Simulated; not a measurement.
# Sr2F2Fe2P2, PBEsol with spin-orbit coupling: a self-consistent calculation at fixed positions

Program: an electronic-structure code (development build), plane waves with its own PAW datasets. The cell is a known structure type with other elements put in, at an estimated volume. It was generated, and needn't be a real material.

## Input

Lengths are in Å, energies in eV and positions fractional. Keys for the starting density, mixing and convergence are left out.

```yaml
crystal:
  lattice:
    - [3.9723536, 0.0, 0.0]
    - [0.0, 3.9723536, 0.0]
    - [0.0, 0.0, 8.87908713]
  atoms:
    - { symbol: Sr, position: [0.25, 0.25, 0.3424] }
    - { symbol: Sr, position: [0.75, 0.75, 0.6576] }
    - { symbol: F, position: [0.25, 0.75, 0.5] }
    - { symbol: F, position: [0.75, 0.25, 0.5] }
    - { symbol: Fe, position: [0.25, 0.75, 0.0], spin: 4, spin_axis: [0.0, 0.0, 1.0] }
    - { symbol: Fe, position: [0.75, 0.25, 0.0], spin: -4, spin_axis: [0.0, 0.0, 1.0] }
    - { symbol: P, position: [0.75, 0.75, 0.1642] }
    - { symbol: P, position: [0.25, 0.25, 0.8358] }
kpoints:
  mp_grid: { grid: [5, 5, 2], shift: [0.0, 0.0, 0.0] }
magnetization:
  noncollinear: true
  spin_orbit: true
scf:
  occupations: { method: fermi_dirac }
hamiltonian:
  pseudopotentials: { kind: paw_fr }
  xc: pbesol
basis:
  ecutwfc: 420
```

## Result

- Free energy: -18973.7658 eV per cell, -2371.7207 eV per atom (its zero depends on the PAW datasets)
- Energy extrapolated to zero smearing: -18973.6907 eV per cell
- Valence electrons: 76
- k-points at the start of the run: 12
- Spin: spinor wavefunctions
- Total spin moment of the cell: about (0.0, 0.0, 0.0) μB

Electrons near each atom are the smooth valence density's integral over a sphere (radii in Å: Sr 1.40, F 0.96, Fe 1.40, P 1.39). The spheres may overlap, only waves up to 11 Å⁻¹ are summed, and the values aren't ionic charges. The spin moments are the program's own, under a smooth weight round each atom that overlaps its neighbours', so an atom can show some of a neighbour's spin and they needn't add up to the total.

| Atom | Electrons | Spin moment (x, y, z), μB |
|---|---|---|
| Sr 1 | 8.10 | 0.00, 0.00, 0.00 |
| Sr 2 | 8.10 | 0.00, 0.00, 0.00 |
| F 3 | 6.73 | 0.00, 0.00, 0.00 |
| F 4 | 6.73 | 0.00, 0.00, 0.00 |
| Fe 5 | 15.53 | 0.00, 0.00, 2.20 |
| Fe 6 | 15.53 | 0.00, 0.00, -2.20 |
| P 7 | 4.56 | 0.00, 0.00, 0.00 |
| P 8 | 4.56 | 0.00, 0.00, 0.00 |

Long-wave Fourier components of the smooth valence density, as its integral over the cell times exp(-iG·r), in electrons:

| h k l | d, Å | Re | Im |
|---|---|---|---|
| 0 0 1 | 8.879 | 11.8 | 0.00 |
| 0 0 2 | 4.439 | 31.3 | 0.00 |
| 0 1 1 | 3.626 | -5.13 | 0.00 |
| 0 1 -1 | 3.626 | 5.13 | 0.00 |
| 1 0 1 | 3.626 | -5.13 | 0.00 |
| 1 0 -1 | 3.626 | 5.13 | 0.00 |
| 0 1 2 | 2.960 | 11.4 | 0.00 |
| 0 1 -2 | 2.960 | -11.4 | 0.00 |
| 1 0 2 | 2.960 | 11.4 | 0.00 |
| 1 0 -2 | 2.960 | -11.4 | 0.00 |
| 0 0 3 | 2.960 | 17.1 | 0.00 |
| 1 1 0 | 2.809 | 20.9 | 0.00 |
| 1 -1 0 | 2.809 | -20.9 | 0.00 |
| 1 1 1 | 2.678 | 14.0 | 0.00 |

This state isn't known to be the ground state.
